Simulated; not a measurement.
# Pd3In2Dy2, PBE: a self-consistent calculation at fixed positions

Program: an electronic-structure code (development build), plane waves with its own PAW datasets. The cell is a crystal's, with a point defect. It was generated, and needn't be a real material.

## Input

Lengths are in Å, energies in eV and positions fractional. Keys for the starting density, mixing and convergence are left out.

```yaml
crystal:
  lattice:
    - [-6.808325, 3.343035, 3.320484]
    - [3.486429, -0.010935, 3.495952]
    - [3.466865, 3.459811, 0.00863]
  atoms:
    - { symbol: Pd, position: [0.139628, 0.380372, 0.380832] }
    - { symbol: Pd, position: [0.374281, 0.11747, 0.105695] }
    - { symbol: Pd, position: [0.872557, 0.592535, 0.620186] }
    - { symbol: In, position: [0.994014, 0.995605, 0.981126] }
    - { symbol: In, position: [0.500534, 0.519396, 0.495765] }
    - { symbol: Dy, position: [0.253134, 0.751671, 0.75496] }
    - { symbol: Dy, position: [0.746824, 0.241602, 0.245226] }
kpoints:
  mp_grid: { grid: [3, 4, 4], shift: [0.5, 0.0, 0.0] }
magnetization:
  spin_polarized: false
scf:
  occupations: { method: fermi_dirac, width: 0.0708 }
  lower_state_search: "off"
hamiltonian:
  pseudopotentials: { kind: paw }
  xc: pbe
basis:
  ecutwfc: 420
```

## Result

- Free energy: -53322.1976 eV per cell, -7617.4568 eV per atom (its zero depends on the PAW datasets)
- Energy extrapolated to zero smearing: -53321.6541 eV per cell
- Valence electrons: 120
- k-points at the start of the run: 26
- Spin: not polarised

Electrons near each atom are the smooth valence density's integral over a sphere (radii in Å: Pd 1.40, In 1.40, Dy 1.40). The spheres may overlap, only waves up to 11 Å⁻¹ are summed, and the values aren't ionic charges.

| Atom | Electrons |
|---|---|
| Pd 1 | 17.22 |
| Pd 2 | 17.26 |
| Pd 3 | 17.24 |
| In 4 | 11.42 |
| In 5 | 11.46 |
| Dy 6 | 17.93 |
| Dy 7 | 17.87 |

Long-wave Fourier components of the smooth valence density, as its integral over the cell times exp(-iG·r), in electrons:

| h k l | d, Å | Re | Im |
|---|---|---|---|
| 1 0 0 | 7.778 | 9.87 | -12.3 |
| 0 1 0 | 4.207 | -10.8 | -10.1 |
| 1 -1 -1 | 4.189 | -11.0 | -11.3 |
| 0 0 1 | 4.175 | -8.76 | -7.85 |
| 1 -1 0 | 4.017 | -13.9 | -12.0 |
| 0 1 1 | 4.000 | -4.83 | -13.6 |
| 1 0 -1 | 3.987 | -12.5 | -15.0 |
| 2 0 0 | 3.889 | -14.4 | 14.7 |
| 1 1 0 | 3.448 | 6.21 | -1.77 |
| 2 -1 -1 | 3.439 | 6.34 | 5.72 |
| 1 0 1 | 3.432 | 5.96 | 0.96 |
| 2 -1 0 | 3.154 | 8.75 | 5.68 |
| 1 1 1 | 3.146 | 12.4 | 10.2 |
| 2 0 -1 | 3.139 | 11.0 | 8.09 |

This state isn't known to be the ground state.
